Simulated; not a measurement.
# SbY, r2SCAN: a self-consistent calculation at fixed positions

Program: an electronic-structure code (development build), plane waves with its own PAW datasets. The cell is disordered. It was generated, and needn't be a real material.

## Input

Lengths are in Å, energies in eV and positions fractional. Keys for the starting density, mixing and convergence are left out.

```yaml
crystal:
  lattice:
    - [4.530595, 0.157946, 0.244314]
    - [-0.038107, 3.645103, -0.364715]
    - [-0.586524, 0.320839, 3.884127]
  atoms:
    - { symbol: Sb, position: [0.540334, 0.044347, 0.920711] }
    - { symbol: "Y", position: [0.06922, 0.549703, 0.280885] }
kpoints:
  mp_grid: { grid: [4, 5, 5], shift: [0.5, 0.5, 0.0] }
magnetization:
  spin_polarized: false
scf:
  occupations: { method: fermi_dirac }
  lower_state_search: "off"
hamiltonian:
  pseudopotentials: { kind: paw }
  xc: r2scan
basis:
  ecutwfc: 500
```

## Result

- Free energy: -10360.2409 eV per cell, -5180.1204 eV per atom (its zero depends on the PAW datasets)
- Energy extrapolated to zero smearing: -10360.2168 eV per cell
- Valence electrons: 26
- k-points at the start of the run: 50
- Spin: not polarised

Electrons near each atom are the smooth valence density's integral over a sphere (radii in Å: Sb 1.40, Y 1.40). The spheres may overlap, only waves up to 11 Å⁻¹ are summed, and the values aren't ionic charges.

| Atom | Electrons |
|---|---|
| Sb 1 | 13.10 |
| Y 2 | 8.73 |

Long-wave Fourier components of the smooth valence density, as its integral over the cell times exp(-iG·r), in electrons:

| h k l | d, Å | Re | Im |
|---|---|---|---|
| 1 0 0 | 4.520 | -4.53 | -0.24 |
| 0 0 1 | 3.924 | 8.27 | -1.49 |
| 0 1 0 | 3.663 | 4.02 | -0.93 |
| 1 0 -1 | 3.109 | -5.34 | 11.5 |
| 1 1 0 | 2.870 | -10.9 | 7.65 |
| 1 0 1 | 2.836 | -11.0 | -5.98 |
| 1 -1 0 | 2.821 | -13.1 | 0.38 |
| 0 1 -1 | 2.696 | 5.19 | -10.2 |
| 0 1 1 | 2.659 | 9.91 | 5.65 |
| 1 1 -1 | 2.397 | -5.67 | 2.78 |
| 1 -1 -1 | 2.344 | -5.86 | -0.60 |
| 2 0 0 | 2.260 | 8.06 | -5.95 |
| 1 1 1 | 2.244 | -3.73 | 2.30 |
| 1 -1 1 | 2.241 | -4.59 | 0.07 |

This state isn't known to be the ground state.
